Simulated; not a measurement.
# LuNi, r2SCAN +U: a self-consistent calculation at fixed positions

Program: an electronic-structure code (development build), plane waves with its own PAW datasets. The cell is a known structure type with other elements put in, then strained and with its atoms displaced. It was generated, and needn't be a real material.

## Input

Lengths are in Å, energies in eV and positions fractional. Keys for the starting density, mixing and convergence are left out.

```yaml
crystal:
  lattice:
    - [3.176155, -0.038698, 0.015155]
    - [-0.038698, 3.106514, 0.004554]
    - [0.015155, 0.004554, 3.145411]
  atoms:
    - { symbol: Lu, position: [0.503112, 0.527306, 0.496064] }
    - { symbol: Ni, position: [0.947405, 0.911018, 0.977408] }
kpoints:
  mp_grid: { grid: [6, 6, 6], shift: [0.0, 0.5, 0.5] }
magnetization:
  spin_polarized: false
scf:
  occupations: { method: fermi_dirac }
  lower_state_search: "off"
hamiltonian:
  pseudopotentials: { kind: paw }
  xc: r2scan
  hubbard:
    projectors: all-electron-ortho-atomic
    sites: [{ species: Ni, l: d, u: 1.94, j: 0.9 }]
basis:
  ecutwfc: 500
```

## Result

- Free energy: -20588.6306 eV per cell, -10294.3153 eV per atom (its zero depends on the PAW datasets)
- Energy extrapolated to zero smearing: -20588.6087 eV per cell
- Valence electrons: 43
- k-points at the start of the run: 108
- Spin: not polarised

Electrons near each atom are the smooth valence density's integral over a sphere (radii in Å: Lu 1.40, Ni 1.38). The spheres may overlap, only waves up to 11 Å⁻¹ are summed, and the values aren't ionic charges.

| Atom | Electrons |
|---|---|
| Lu 1 | 23.36 |
| Ni 2 | 18.08 |

Eigenvalues of the Hubbard occupation matrices (for one spin):

- Ni 2 3d: 0.85 0.86 0.91 0.91 0.92

Long-wave Fourier components of the smooth valence density, as its integral over the cell times exp(-iG·r), in electrons:

| h k l | d, Å | Re | Im |
|---|---|---|---|
| 1 0 0 | 3.175 | -4.46 | 4.94 |
| 0 0 1 | 3.145 | -3.81 | 1.55 |
| 0 1 0 | 3.106 | -5.53 | 10.4 |
| 1 -1 0 | 2.248 | 25.1 | -0.48 |
| 1 0 1 | 2.245 | 24.2 | 5.31 |
| 1 0 -1 | 2.224 | 25.0 | 1.53 |
| 0 1 1 | 2.213 | 22.3 | 5.32 |
| 0 1 -1 | 2.207 | 23.9 | 1.91 |
| 1 1 0 | 2.193 | 20.5 | 6.18 |
| 1 -1 1 | 1.833 | -1.65 | -2.85 |
| 1 -1 -1 | 1.825 | -2.34 | -4.93 |
| 1 1 1 | 1.807 | -6.23 | 10.0 |
| 1 1 -1 | 1.792 | -3.97 | 8.79 |
| 2 0 0 | 1.588 | 16.0 | 4.81 |

This state isn't known to be the ground state.
